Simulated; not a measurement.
# Ni2CaAs2, r2SCANh: a self-consistent calculation at fixed positions

Program: an electronic-structure code (development build), plane waves with its own PAW datasets. The cell is a known structure type with other elements put in, at an estimated volume. It was generated, and needn't be a real material.

## Input

Lengths are in Å, energies in eV and positions fractional. Keys for the starting density, mixing and convergence are left out.

```yaml
crystal:
  lattice:
    - [4.19481802, 0.0, 0.0]
    - [-2.09740901, 3.63282018, 0.0]
    - [0.0, 0.0, 7.05024147]
  atoms:
    - { symbol: Ni, position: [0.3333, 0.6667, 0.6307], spin: 2.0 }
    - { symbol: Ni, position: [0.6667, 0.3333, 0.3693], spin: 2.0 }
    - { symbol: Ca, position: [0.0, 0.0, 0.0], spin: 0.0 }
    - { symbol: As, position: [0.3333, 0.6667, 0.2571], spin: 0.0 }
    - { symbol: As, position: [0.6667, 0.3333, 0.7429], spin: 0.0 }
kpoints:
  mp_grid: { grid: [5, 5, 3], shift: [0, 0, 0] }
magnetization:
  spin_polarized: true
scf:
  occupations: { method: cold, width: 0.0482 }
hamiltonian:
  pseudopotentials: { kind: paw }
  xc: r2scanh
basis:
  ecutwfc: 500
```

## Result

- Free energy: -23240.2802 eV per cell, -4648.0560 eV per atom (its zero depends on the PAW datasets)
- Energy extrapolated to zero smearing: -23240.2804 eV per cell
- Valence electrons: 76
- k-points at the start of the run: 24
- Spin: collinear
- Total spin moment of the cell: about 3.6 μB

Electrons near each atom are the smooth valence density's integral over a sphere (radii in Å: Ni 1.38, Ca 1.40, As 1.40). The spheres may overlap, only waves up to 11 Å⁻¹ are summed, and the values aren't ionic charges. The spin moments are the program's own, from other spheres that don't overlap.

| Atom | Electrons | Spin moment, μB |
|---|---|---|
| Ni 1 | 17.17 | 1.51 |
| Ni 2 | 17.22 | 1.38 |
| Ca 3 | 8.35 | 0.06 |
| As 4 | 14.24 | 0.12 |
| As 5 | 14.23 | 0.17 |

Long-wave Fourier components of the smooth valence density, as the integral over the cell of the density times exp(-iG·r), in electrons:

| h k l | d, Å | Re | Im |
|---|---|---|---|
| 0 0 1 | 7.050 | -15.6 | -0.02 |
| 0 1 0 | 3.633 | -19.5 | -0.04 |
| 1 0 0 | 3.633 | -19.5 | 0.04 |
| 1 -1 0 | 3.633 | -19.5 | -0.01 |
| 0 0 2 | 3.525 | -18.0 | 0.04 |
| 0 1 1 | 3.229 | 16.4 | 0.05 |
| 0 1 -1 | 3.229 | 15.2 | 0.05 |
| 1 0 1 | 3.229 | 15.2 | -0.05 |
| 1 0 -1 | 3.229 | 16.4 | -0.05 |
| 1 -1 1 | 3.229 | 16.5 | 0.03 |
| 1 -1 -1 | 3.229 | 15.3 | 0.01 |
| 0 1 2 | 2.530 | 34.5 | -0.02 |
| 0 1 -2 | 2.530 | -5.42 | -0.04 |
| 1 0 2 | 2.530 | -5.42 | 0.04 |

This state isn't known to be the ground state.
